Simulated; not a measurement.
# Tl3Ga9, r2SCAN: a self-consistent calculation at fixed positions

Program: an electronic-structure code (development build), plane waves with its own PAW datasets. The cell is a known structure type with other elements put in, then strained and with its atoms displaced. It was generated, and needn't be a real material.

## Input

Lengths are in Å, energies in eV and positions fractional. Keys for the starting density, mixing and convergence are left out.

```yaml
crystal:
  lattice:
    - [-0.120075, 6.19418, -0.05655]
    - [6.203689, -0.120075, -0.055351]
    - [3.110331, 3.107061, -7.337739]
  atoms:
    - { symbol: Tl, position: [0.011988, 0.99945, 0.988244] }
    - { symbol: Ga, position: [0.620679, 0.302454, 0.776156] }
    - { symbol: Ga, position: [0.70644, 0.404305, 0.211461] }
    - { symbol: Ga, position: [0.607032, 0.886465, 0.790907] }
    - { symbol: Ga, position: [0.080225, 0.371453, 0.19023] }
    - { symbol: Ga, position: [0.511282, 0.460241, 0.016272] }
    - { symbol: Ga, position: [0.80407, 0.568485, 0.420734] }
    - { symbol: Ga, position: [0.469119, 0.243535, 0.530687] }
    - { symbol: Ga, position: [0.774413, 0.994787, 0.460439] }
    - { symbol: Ga, position: [0.008745, 0.220472, 0.577662] }
    - { symbol: Tl, position: [0.358864, 0.857243, 0.276393] }
    - { symbol: Tl, position: [0.131925, 0.643004, 0.737068] }
kpoints:
  mp_grid: { grid: [3, 3, 3], shift: [0.5, 0.0, 0.5] }
magnetization:
  spin_polarized: false
scf:
  occupations: { method: fermi_dirac, width: 0.0482 }
  lower_state_search: "off"
hamiltonian:
  pseudopotentials: { kind: paw }
  xc: r2scan
basis:
  ecutwfc: 500
```

## Result

- Free energy: -68486.6321 eV per cell, -5707.2193 eV per atom (its zero depends on the PAW datasets)
- Energy extrapolated to zero smearing: -68486.6180 eV per cell
- Valence electrons: 156
- k-points at the start of the run: 14
- Spin: not polarised

Electrons near each atom are the smooth valence density's integral over a sphere (radii in Å: Tl 1.40, Ga 1.40). The spheres may overlap, only waves up to 11 Å⁻¹ are summed, and the values aren't ionic charges.

| Atom | Electrons |
|---|---|
| Tl 1 | 11.20 |
| Ga 2 | 12.11 |
| Ga 3 | 12.32 |
| Ga 4 | 12.06 |
| Ga 5 | 12.12 |
| Ga 6 | 12.21 |
| Ga 7 | 12.06 |
| Ga 8 | 12.17 |
| Ga 9 | 12.12 |
| Ga 10 | 12.01 |
| Tl 11 | 11.18 |
| Tl 12 | 11.17 |

Long-wave Fourier components of the smooth valence density, as its integral over the cell times exp(-iG·r), in electrons:

| h k l | d, Å | Re | Im |
|---|---|---|---|
| 0 0 1 | 7.280 | -11.8 | -0.41 |
| 0 1 1 | 5.743 | -10.1 | 20.9 |
| 1 0 1 | 5.736 | -5.91 | -18.8 |
| 0 1 0 | 5.665 | -9.44 | -22.2 |
| 1 0 0 | 5.657 | -5.13 | 24.0 |
| 1 -1 0 | 4.468 | -4.67 | -4.03 |
| 1 1 1 | 4.297 | -7.08 | -1.45 |
| 0 1 2 | 3.857 | -12.0 | -1.29 |
| 1 0 2 | 3.856 | -9.54 | -4.38 |
| 1 -1 1 | 3.809 | 5.52 | -1.44 |
| 1 -1 -1 | 3.808 | 16.4 | -0.87 |
| 0 1 -1 | 3.787 | -7.82 | -6.22 |
| 1 0 -1 | 3.784 | -5.01 | -3.62 |
| 1 1 2 | 3.744 | 6.15 | 7.91 |

This state isn't known to be the ground state.
